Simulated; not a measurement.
# NdSb2Pt2, r2SCAN: a self-consistent calculation at fixed positions

Program: an electronic-structure code (development build), plane waves with its own PAW datasets. The cell is a known structure type with other elements put in, then strained and with its atoms displaced. It was generated, and needn't be a real material.

## Input

Lengths are in Å, energies in eV and positions fractional. Keys for the starting density, mixing and convergence are left out.

```yaml
crystal:
  lattice:
    - [0.059522, 4.438685, 0.030752]
    - [4.453356, 0.059522, -0.03225]
    - [2.295141, 2.212201, -5.369443]
  atoms:
    - { symbol: Nd, position: [0.067719, 0.046503, 0.979216] }
    - { symbol: Sb, position: [0.354423, 0.374869, 0.202767] }
    - { symbol: Sb, position: [0.674837, 0.585769, 0.765338] }
    - { symbol: Pt, position: [0.731751, 0.260163, 0.501284] }
    - { symbol: Pt, position: [0.240806, 0.727371, 0.545363] }
kpoints:
  mp_grid: { grid: [5, 5, 4], shift: [0.0, 0.5, 0.5] }
magnetization:
  spin_polarized: false
scf:
  occupations: { method: methfessel_paxton, width: 0.0351 }
hamiltonian:
  pseudopotentials: { kind: paw }
  xc: r2scan
basis:
  ecutwfc: 500
```

## Result

- Free energy: -45415.6218 eV per cell, -9083.1244 eV per atom (its zero depends on the PAW datasets)
- Energy extrapolated to zero smearing: -45415.6220 eV per cell
- Valence electrons: 80
- k-points at the start of the run: 50
- Spin: not polarised

Electrons near each atom are the smooth valence density's integral over a sphere (radii in Å: Nd 1.40, Sb 1.40, Pt 1.40). The spheres may overlap, only waves up to 11 Å⁻¹ are summed, and the values aren't ionic charges.

| Atom | Electrons |
|---|---|
| Nd 1 | 11.57 |
| Sb 2 | 13.47 |
| Sb 3 | 13.73 |
| Pt 4 | 17.11 |
| Pt 5 | 17.20 |

Long-wave Fourier components of the smooth valence density, as its integral over the cell times exp(-iG·r), in electrons:

| h k l | d, Å | Re | Im |
|---|---|---|---|
| 0 0 1 | 5.368 | -14.6 | 6.31 |
| 0 1 1 | 4.134 | -8.37 | -5.06 |
| 1 0 0 | 4.121 | -4.30 | -2.79 |
| 0 1 0 | 4.091 | -11.4 | -4.90 |
| 1 0 1 | 4.080 | -7.39 | -3.06 |
| 1 1 1 | 3.186 | 0.42 | -1.10 |
| 1 -1 0 | 3.101 | 1.14 | -5.66 |
| 0 1 2 | 2.809 | 17.2 | 1.48 |
| 1 0 -1 | 2.805 | 14.7 | -6.05 |
| 0 1 -1 | 2.769 | 17.5 | -1.39 |
| 1 0 2 | 2.767 | 2.53 | 0.59 |
| 1 1 2 | 2.740 | 32.0 | -4.06 |
| 1 1 0 | 2.739 | 22.4 | -1.33 |
| 1 -1 -1 | 2.709 | 22.5 | 3.16 |

This state isn't known to be the ground state.
